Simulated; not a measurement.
# AlCo, a composed functional: a self-consistent calculation at fixed positions

Program: an electronic-structure code (development build), plane waves with its own PAW datasets. The cell is a known structure type with other elements put in, then strained and with its atoms displaced. It was generated, and needn't be a real material.

## Input

Lengths are in Å, energies in eV and positions fractional. Keys for the starting density, mixing and convergence are left out.

```yaml
crystal:
  lattice:
    - [2.74871, -0.045938, -0.002293]
    - [-0.045938, 2.877757, -0.033032]
    - [-0.002293, -0.033032, 2.827931]
  atoms:
    - { symbol: Al, position: [0.996868, 0.000543, 0.000851] }
    - { symbol: Co, position: [0.520752, 0.505434, 0.511989] }
kpoints:
  mp_grid: { grid: [7, 6, 6], shift: [0.0, 0.5, 0.0] }
magnetization:
  spin_polarized: false
scf:
  occupations: { method: fermi_dirac }
  lower_state_search: "off"
hamiltonian:
  pseudopotentials: { kind: paw }
  xc: { exchange: rpw86, correlation: vwn5 }
basis:
  ecutwfc: 420
```

## Result

- Free energy: -5744.1227 eV per cell, -2872.0614 eV per atom (its zero depends on the PAW datasets)
- Energy extrapolated to zero smearing: -5744.1073 eV per cell
- Valence electrons: 20
- k-points at the start of the run: 126
- Spin: not polarised

Electrons near each atom are the smooth valence density's integral over a sphere (radii in Å: Al 1.40, Co 1.39). The spheres may overlap, only waves up to 11 Å⁻¹ are summed, and the values aren't ionic charges.

| Atom | Electrons |
|---|---|
| Al 1 | 2.79 |
| Co 2 | 17.15 |

Long-wave Fourier components of the smooth valence density, as its integral over the cell times exp(-iG·r), in electrons:

| h k l | d, Å | Re | Im |
|---|---|---|---|
| 0 1 0 | 2.876 | -11.9 | 0.43 |
| 0 0 1 | 2.827 | -11.8 | 0.93 |
| 1 0 0 | 2.748 | -11.6 | 1.60 |
| 0 1 -1 | 2.040 | 9.64 | 0.40 |
| 1 -1 0 | 2.020 | 9.51 | -0.93 |
| 0 1 1 | 1.993 | 9.36 | -1.04 |
| 1 0 -1 | 1.973 | 9.31 | -0.52 |
| 1 0 1 | 1.968 | 9.11 | -1.93 |
| 1 1 0 | 1.955 | 9.11 | -1.54 |
| 1 -1 1 | 1.655 | -8.03 | 1.36 |
| 1 -1 -1 | 1.632 | -8.01 | 0.16 |
| 1 1 -1 | 1.621 | -7.93 | 0.69 |
| 1 1 1 | 1.595 | -7.60 | 1.81 |
| 0 2 0 | 1.438 | 6.58 | -0.46 |

This state isn't known to be the ground state.
